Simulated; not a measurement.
# Pd2B12, LDA: a self-consistent calculation at fixed positions

Program: an electronic-structure code (development build), plane waves with its own PAW datasets. The cell is a slab in vacuum. It was generated, and needn't be a real material.

## Input

Lengths are in Å, energies in eV and positions fractional. Keys for the starting density, mixing and convergence are left out.

```yaml
crystal:
  lattice:
    - [3.779885, 0.0, 0.0]
    - [-0.145451, -3.827189, 0.0]
    - [0.0, 0.0, 23.65077457]
  atoms:
    - { symbol: Pd, position: [0.992435, 0.000787, 0.48251828] }
    - { symbol: Pd, position: [0.943246, 0.929868, 0.64060374] }
    - { symbol: B, position: [0.521089, 0.466751, 0.35939626] }
    - { symbol: B, position: [0.471922, 0.493021, 0.51880079] }
    - { symbol: B, position: [0.48841, 0.188321, 0.40634931] }
    - { symbol: B, position: [0.470944, 0.125547, 0.56214146] }
    - { symbol: B, position: [0.464324, 0.462348, 0.45068041] }
    - { symbol: B, position: [0.479779, 0.447774, 0.60946981] }
    - { symbol: B, position: [0.497439, 0.795571, 0.4062618] }
    - { symbol: B, position: [0.490315, 0.743374, 0.55919284] }
    - { symbol: B, position: [0.182371, 0.496487, 0.40348041] }
    - { symbol: B, position: [0.181312, 0.485945, 0.56490146] }
    - { symbol: B, position: [0.820982, 0.500028, 0.40568426] }
    - { symbol: B, position: [0.742876, 0.48951, 0.56312283] }
kpoints:
  mp_grid: { grid: [5, 5, 1], shift: [0.5, 0.0, 0.0] }
magnetization:
  spin_polarized: false
scf:
  occupations: { method: fermi_dirac, width: 0.0525 }
  lower_state_search: "off"
hamiltonian:
  pseudopotentials: { kind: paw }
  xc: lda
efield:
  axis: 3
  dipole_correction: true
basis:
  ecutwfc: 420
```

## Result

- Free energy: -15467.3489 eV per cell, -1104.8106 eV per atom (its zero depends on the PAW datasets)
- Energy extrapolated to zero smearing: -15467.3107 eV per cell
- Valence electrons: 72
- k-points at the start of the run: 13
- Spin: not polarised

Electrons near each atom are the smooth valence density's integral over a sphere (radii in Å: Pd 1.40, B 1.15). The spheres may overlap, only waves up to 11 Å⁻¹ are summed, and the values aren't ionic charges.

| Atom | Electrons |
|---|---|
| Pd 1 | 17.05 |
| Pd 2 | 16.93 |
| B 3 | 3.55 |
| B 4 | 4.57 |
| B 5 | 4.31 |
| B 6 | 3.80 |
| B 7 | 4.17 |
| B 8 | 3.75 |
| B 9 | 3.99 |
| B 10 | 5.04 |
| B 11 | 4.34 |
| B 12 | 4.16 |
| B 13 | 4.16 |
| B 14 | 4.63 |

Long-wave Fourier components of the smooth valence density, as its integral over the cell times exp(-iG·r), in electrons:

| h k l | d, Å | Re | Im |
|---|---|---|---|
| 0 0 1 | 23.651 | -59.8 | 8.78 |
| 0 0 2 | 11.825 | 31.1 | -9.75 |
| 0 0 3 | 7.884 | -3.50 | 1.70 |
| 0 0 4 | 5.913 | -9.03 | 9.16 |
| 0 0 5 | 4.730 | 4.83 | -14.7 |
| 0 0 6 | 3.942 | 6.62 | 11.5 |
| 0 1 0 | 3.827 | 13.4 | 4.60 |
| 0 1 1 | 3.778 | -15.1 | 6.13 |
| 0 1 -1 | 3.778 | -6.01 | -11.6 |
| 1 0 0 | 3.777 | 13.6 | 4.13 |
| 1 0 1 | 3.730 | -13.9 | 6.30 |
| 1 0 -1 | 3.730 | -7.20 | -11.2 |
| 0 1 2 | 3.641 | 10.4 | -11.2 |
| 0 1 -2 | 3.641 | -1.08 | 8.55 |

This state isn't known to be the ground state.
